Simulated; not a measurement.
# Sr2SbMnF6, r2SCAN: a self-consistent calculation at fixed positions

Program: an electronic-structure code (development build), plane waves with its own PAW datasets. The cell is a known structure type with other elements put in, then strained and with its atoms displaced. It was generated, and needn't be a real material.

## Input

Lengths are in Å, energies in eV and positions fractional. Keys for the starting density, mixing and convergence are left out.

```yaml
crystal:
  lattice:
    - [-0.150785, 5.794127, -0.046877]
    - [6.024246, -0.150785, 0.096162]
    - [2.866784, 2.855768, -4.169707]
  atoms:
    - { symbol: Sr, position: [0.247575, 0.752032, 0.49181] }
    - { symbol: Sr, position: [0.759488, 0.257969, 0.47402] }
    - { symbol: Sb, position: [0.003463, 0.011321, 0.002566] }
    - { symbol: Mn, position: [0.487319, 0.500707, 0.007964] }
    - { symbol: F, position: [0.760824, 0.770094, 0.469602] }
    - { symbol: F, position: [0.228182, 0.235542, 0.530001] }
    - { symbol: F, position: [0.256621, 0.26195, 0.958146] }
    - { symbol: F, position: [0.264001, 0.775756, 0.951377] }
    - { symbol: F, position: [0.781615, 0.778716, 0.955941] }
    - { symbol: F, position: [0.769723, 0.275323, 0.948263] }
kpoints:
  mp_grid: { grid: [4, 4, 4], shift: [0.0, 0.5, 0.5] }
magnetization:
  spin_polarized: false
scf:
  occupations: { method: fermi_dirac }
  lower_state_search: "off"
hamiltonian:
  pseudopotentials: { kind: paw }
  xc: r2scan
basis:
  ecutwfc: 500
```

## Result

- Free energy: -22370.8438 eV per cell, -2237.0844 eV per atom (its zero depends on the PAW datasets)
- Energy extrapolated to zero smearing: -22370.7769 eV per cell
- Valence electrons: 92
- k-points at the start of the run: 32
- Spin: not polarised

Electrons near each atom are the smooth valence density's integral over a sphere (radii in Å: Sr 1.40, Sb 1.40, Mn 1.40, F 0.96). The spheres may overlap, only waves up to 11 Å⁻¹ are summed, and the values aren't ionic charges.

| Atom | Electrons |
|---|---|
| Sr 1 | 8.00 |
| Sr 2 | 7.99 |
| Sb 3 | 13.88 |
| Mn 4 | 14.44 |
| F 5 | 6.80 |
| F 6 | 6.80 |
| F 7 | 6.84 |
| F 8 | 6.76 |
| F 9 | 6.78 |
| F 10 | 6.75 |

Long-wave Fourier components of the smooth valence density, as its integral over the cell times exp(-iG·r), in electrons:

| h k l | d, Å | Re | Im |
|---|---|---|---|
| 0 1 0 | 4.964 | 0.67 | -0.87 |
| 0 1 1 | 4.816 | 0.03 | -0.24 |
| 1 0 1 | 4.797 | 1.15 | -0.55 |
| 1 0 0 | 4.730 | 1.85 | -1.38 |
| 1 -1 0 | 4.281 | 23.0 | 1.57 |
| 0 0 1 | 4.192 | 22.4 | 4.86 |
| 1 1 1 | 4.069 | 23.1 | -0.95 |
| 1 -1 1 | 3.047 | 18.4 | 0.15 |
| 0 2 1 | 3.008 | 17.6 | -2.09 |
| 1 -1 -1 | 2.946 | 17.2 | 0.60 |
| 1 1 0 | 2.936 | 17.5 | -0.79 |
| 1 1 2 | 2.904 | 16.8 | 0.57 |
| 2 0 1 | 2.894 | 16.9 | 0.54 |
| 1 -2 0 | 2.620 | -0.55 | 0.10 |

This state isn't known to be the ground state.
